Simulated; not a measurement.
# Cu2P2Li4Te2Au2Na2, a composed functional: a self-consistent calculation at fixed positions

Program: an electronic-structure code (development build), plane waves with its own PAW datasets. The cell is a stack of two films. It was generated, and needn't be a real material.

## Input

Lengths are in Å, energies in eV and positions fractional. Keys for the starting density, mixing and convergence are left out.

```yaml
crystal:
  lattice:
    - [4.251723, -0.041719, 0.017022]
    - [-2.161991, 3.631267, -0.008663]
    - [0.067827, -0.000701, 16.735115]
  atoms:
    - { symbol: Cu, position: [0.521195, 0.255368, 0.290393] }
    - { symbol: Cu, position: [0.560556, 0.23528, 0.098673] }
    - { symbol: P, position: [0.21819, 0.566121, 0.299991] }
    - { symbol: P, position: [0.958375, 0.899936, 0.097374] }
    - { symbol: Li, position: [0.273581, 0.611647, 0.033956] }
    - { symbol: Li, position: [0.873505, 0.919484, 0.224637] }
    - { symbol: Li, position: [0.255124, 0.601488, 0.158563] }
    - { symbol: Li, position: [0.894749, 0.932581, 0.363882] }
    - { symbol: Te, position: [0.776179, 0.486471, 0.49419] }
    - { symbol: Te, position: [0.058617, 0.139482, 0.770623] }
    - { symbol: Au, position: [0.746433, 0.507316, 0.767561] }
    - { symbol: Au, position: [0.094697, 0.19689, 0.497387] }
    - { symbol: Na, position: [0.385008, 0.790508, 0.624491] }
    - { symbol: Na, position: [0.427083, 0.82861, 0.910627] }
kpoints:
  mp_grid: { grid: [5, 5, 1], shift: [0.5, 0.5, 0.0] }
magnetization:
  spin_polarized: false
scf:
  occupations: { method: methfessel_paxton, width: 0.0363 }
  lower_state_search: "off"
hamiltonian:
  pseudopotentials: { kind: paw }
  xc: { exchange: rpw86, correlation: lyp }
basis:
  ecutwfc: 420
```

## Result

- Free energy: -59148.6526 eV per cell, -4224.9038 eV per atom (its zero depends on the PAW datasets)
- Energy extrapolated to zero smearing: -59148.6523 eV per cell
- Valence electrons: 148
- k-points at the start of the run: 13
- Spin: not polarised

Electrons near each atom are the smooth valence density's integral over a sphere (radii in Å: Cu 1.40, P 1.39, Li 1.40, Te 1.40, Au 1.40, Na 1.40). The spheres may overlap, only waves up to 11 Å⁻¹ are summed, and the values aren't ionic charges.

| Atom | Electrons |
|---|---|
| Cu 1 | 18.63 |
| Cu 2 | 18.71 |
| P 3 | 4.67 |
| P 4 | 4.76 |
| Li 5 | 2.89 |
| Li 6 | 3.17 |
| Li 7 | 3.15 |
| Li 8 | 3.00 |
| Te 9 | 14.68 |
| Te 10 | 14.64 |
| Au 11 | 18.35 |
| Au 12 | 18.39 |
| Na 13 | 8.25 |
| Na 14 | 8.25 |

Long-wave Fourier components of the smooth valence density, as its integral over the cell times exp(-iG·r), in electrons:

| h k l | d, Å | Re | Im |
|---|---|---|---|
| 0 0 1 | 16.735 | -13.0 | -0.59 |
| 0 0 2 | 8.367 | -9.22 | -3.27 |
| 0 0 3 | 5.578 | -25.8 | -23.1 |
| 0 0 4 | 4.184 | 31.7 | -32.1 |
| 1 -1 0 | 3.695 | 1.04 | -26.7 |
| 1 0 0 | 3.632 | -13.2 | 9.62 |
| 1 -1 1 | 3.614 | -29.2 | 2.27 |
| 0 1 0 | 3.610 | -6.67 | -32.6 |
| 1 -1 -1 | 3.603 | 2.95 | -10.7 |
| 1 0 1 | 3.554 | -21.0 | 21.7 |
| 1 0 -1 | 3.544 | -19.7 | -20.9 |
| 0 1 1 | 3.529 | -12.3 | 2.77 |
| 0 1 -1 | 3.529 | 27.9 | 10.4 |
| 1 -1 2 | 3.389 | -9.27 | 23.5 |

This state isn't known to be the ground state.
